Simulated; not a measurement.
# Co2N2, PBE: a self-consistent calculation at fixed positions

Program: an electronic-structure code (development build), plane waves with its own PAW datasets. The cell is a known structure type with other elements put in, at an estimated volume. It was generated, and needn't be a real material.

## Input

Lengths are in Å, energies in eV and positions fractional. Keys for the starting density, mixing and convergence are left out.

```yaml
crystal:
  lattice:
    - [2.976302, 0.0, 0.0]
    - [-1.488151, 2.577554, 0.0]
    - [0.0, 0.0, 4.765912]
  atoms:
    - { symbol: Co, position: [0.66667, 0.33333, 0.0], spin: 2.34, spin_axis: [0.0, 0.0, 1.0] }
    - { symbol: Co, position: [0.33334, 0.66667, 0.5], spin: 2.34, spin_axis: [0.86603, 0.0, -0.5] }
    - { symbol: "N", position: [0.66667, 0.33333, 0.382] }
    - { symbol: "N", position: [0.33334, 0.66667, 0.882] }
kpoints:
  mp_grid: { grid: [7, 7, 4], shift: [0.0, 0.0, 0.0] }
magnetization:
  noncollinear: true
  spin_orbit: false
scf:
  occupations: { method: methfessel_paxton, width: 0.0487 }
hamiltonian:
  pseudopotentials: { kind: paw }
  xc: pbe
basis:
  ecutwfc: 420
```

## Result

The moments were held by a constraint that the input above leaves out: spin_locking {"lock_directions": true}.

- Free energy: -11019.4426 eV per cell, -2754.8607 eV per atom (its zero depends on the PAW datasets)
- Energy extrapolated to zero smearing: -11019.4424 eV per cell
- Valence electrons: 44
- k-points at the start of the run: 24
- Spin: spinor wavefunctions, with every site's spin moment under 0.01 μB

Electrons near each atom are the smooth valence density's integral over a sphere (radii in Å: Co 1.39, N 1.02). The spheres may overlap, only waves up to 11 Å⁻¹ are summed, and the values aren't ionic charges.

| Atom | Electrons |
|---|---|
| Co 1 | 18.16 |
| Co 2 | 18.16 |
| N 3 | 5.16 |
| N 4 | 5.16 |

Long-wave Fourier components of the smooth valence density, as the integral over the cell of the density times exp(-iG·r), in electrons:

| h k l | d, Å | Re | Im |
|---|---|---|---|
| 0 1 0 | 2.578 | -14.4 | 0.00 |
| 1 0 0 | 2.578 | -14.4 | 0.00 |
| 1 -1 0 | 2.578 | -14.4 | 0.00 |
| 0 0 2 | 2.383 | 22.3 | 5.36 |
| 0 1 1 | 2.267 | -2.94 | -15.1 |
| 0 1 -1 | 2.267 | 2.94 | -15.1 |
| 1 0 1 | 2.267 | 2.94 | 15.1 |
| 1 0 -1 | 2.267 | -2.94 | 15.1 |
| 1 -1 1 | 2.267 | -2.94 | -15.1 |
| 1 -1 -1 | 2.267 | 2.94 | -15.1 |
| 1 0 2 | 1.750 | -8.60 | -1.53 |
| 1 0 -2 | 1.750 | -8.60 | 1.53 |
| 1 -1 2 | 1.750 | -8.60 | -1.53 |
| 1 -1 -2 | 1.750 | -8.60 | 1.53 |
